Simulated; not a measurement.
# MnNbF6, LDA: a self-consistent calculation at fixed positions

Program: an electronic-structure code (development build), plane waves with its own PAW datasets. The cell matches entry 1507759 of the Crystallography Open Database, at 1.032 times its volume per atom.

## Input

Lengths are in Å, energies in eV and positions fractional. Keys for the starting density, mixing and convergence are left out.

```yaml
crystal:
  lattice:
    - [5.442183, 0.0, 0.0]
    - [-2.721092, 4.713072, 0.0]
    - [0.0, -3.142045, 4.850638]
  atoms:
    - { symbol: Mn, position: [0.5, 0.0, 0.5] }
    - { symbol: Nb, position: [0.0, 0.0, 0.0] }
    - { symbol: F, position: [0.3427, 0.4819, 0.2427] }
    - { symbol: F, position: [0.7608, 0.1035, 0.2427] }
    - { symbol: F, position: [0.1392, 0.9, 0.2427] }
    - { symbol: F, position: [0.6573, 0.5181, 0.7573] }
    - { symbol: F, position: [0.2392, 0.8965, 0.7573] }
    - { symbol: F, position: [0.8608, 0.1, 0.7573] }
kpoints:
  mp_grid: { grid: [4, 5, 4], shift: [0.0, 0.0, 0.5] }
magnetization:
  spin_polarized: false
scf:
  occupations: { method: fermi_dirac, width: 0.0503 }
  lower_state_search: "off"
hamiltonian:
  pseudopotentials: { kind: paw }
  xc: lda
basis:
  ecutwfc: 420
```

## Result

- Free energy: -13047.7723 eV per cell, -1630.9715 eV per atom (its zero depends on the PAW datasets)
- Energy extrapolated to zero smearing: -13047.7296 eV per cell
- Valence electrons: 70
- k-points at the start of the run: 40
- Spin: not polarised

Electrons near each atom are the smooth valence density's integral over a sphere (radii in Å: Mn 1.40, Nb 1.40, F 0.96). The spheres may overlap, only waves up to 11 Å⁻¹ are summed, and the values aren't ionic charges.

| Atom | Electrons |
|---|---|
| Mn 1 | 14.19 |
| Nb 2 | 11.73 |
| F 3 | 6.68 |
| F 4 | 6.68 |
| F 5 | 6.68 |
| F 6 | 6.68 |
| F 7 | 6.68 |
| F 8 | 6.68 |

Long-wave Fourier components of the smooth valence density, as the integral over the cell of the density times exp(-iG·r), in electrons:

| h k l | d, Å | Re | Im |
|---|---|---|---|
| 0 0 1 | 4.851 | -1.41 | 0.00 |
| 1 -1 0 | 4.484 | -1.26 | 0.00 |
| 0 1 -1 | 4.484 | -1.26 | 0.00 |
| 1 0 0 | 4.484 | -1.26 | 0.00 |
| 0 1 0 | 3.956 | 27.5 | 0.00 |
| 1 0 -1 | 3.956 | 27.5 | 0.00 |
| 1 -1 1 | 3.956 | 27.5 | 0.00 |
| 1 -1 -1 | 2.880 | 10.1 | 0.00 |
| 0 1 -2 | 2.880 | 10.1 | 0.00 |
| 1 0 1 | 2.880 | 10.1 | 0.00 |
| 1 1 -1 | 2.721 | 2.32 | 0.00 |
| 1 -2 1 | 2.721 | 2.32 | 0.00 |
| 2 -1 0 | 2.721 | 2.32 | 0.00 |
| 0 1 1 | 2.476 | -4.84 | 0.00 |

This state isn't known to be the ground state. Spin polarisation was switched off, and a magnetic state may lie much lower.
